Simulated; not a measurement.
# NH3, CAM-B3LYP: a self-consistent calculation at fixed positions

Program: an electronic-structure code (development build), plane waves with its own PAW datasets. The system is an isolated atom, molecule or cluster in a periodic box.

## Input

Lengths are in Å, energies in eV and positions fractional. Keys for the starting density, mixing and convergence are left out.

```yaml
crystal:
  lattice:
    - [8.606877, 0.0, 0.0]
    - [0.0, 8.091943, 0.0]
    - [0.0, 0.0, 8.735852]
  atoms:
    - { symbol: "N", position: [0.531331627, 0.458419742, 0.473794081] }
    - { symbol: H, position: [0.508094063, 0.507906074, 0.592028821] }
    - { symbol: H, position: [0.414084685, 0.440435141, 0.433886908] }
    - { symbol: H, position: [0.585915315, 0.559564859, 0.407971179] }
kpoints:
  mp_grid: { grid: [1, 1, 1], shift: [0, 0, 0] }
magnetization:
  spin_polarized: true
scf:
  occupations: { method: gaussian, width: 0.1427 }
hamiltonian:
  pseudopotentials: { kind: paw }
  xc: cam_b3lyp
total_charge: 1
basis:
  ecutwfc: 420
```

## Result

- Free energy: -425.1016 eV per cell, -106.2754 eV per atom (its zero depends on the PAW datasets)
- Valence electrons: 7
- k-points at the start of the run: 1
- Spin: collinear
- Total spin moment of the cell: about 1.0 μB

Electrons near each atom are the smooth valence density's integral over a sphere (radii in Å: N 1.02, H 0.66). The spheres may overlap, only waves up to 11 Å⁻¹ are summed, and the values aren't ionic charges. The spin moments are the program's own, from other spheres that don't overlap.

| Atom | Electrons | Spin moment, μB |
|---|---|---|
| N 1 | 4.93 | 0.30 |
| H 2 | 0.73 | 0.00 |
| H 3 | 0.81 | 0.00 |
| H 4 | 0.75 | 0.01 |

Long-wave Fourier components of the smooth valence density, as its integral over the cell times exp(-iG·r), in electrons:

| h k l | d, Å | Re | Im |
|---|---|---|---|
| 0 0 1 | 8.736 | -6.37 | -1.03 |
| 1 0 0 | 8.607 | -6.42 | 0.94 |
| 0 1 0 | 8.092 | -6.41 | -1.17 |
| 1 0 1 | 6.131 | 6.01 | 0.05 |
| 1 0 -1 | 6.131 | 5.69 | -1.76 |
| 0 1 1 | 5.936 | 5.66 | 2.03 |
| 0 1 -1 | 5.936 | 6.00 | 0.18 |
| 1 1 0 | 5.896 | 5.86 | 0.22 |
| 1 -1 0 | 5.896 | 5.89 | -1.97 |
| 1 1 1 | 4.887 | -5.34 | -0.99 |
| 1 1 -1 | 4.887 | -5.37 | 0.51 |
| 1 -1 1 | 4.887 | -5.67 | 0.97 |
| 1 -1 -1 | 4.887 | -5.04 | 2.69 |
| 0 0 2 | 4.368 | 4.77 | 1.72 |

This state isn't known to be the ground state.
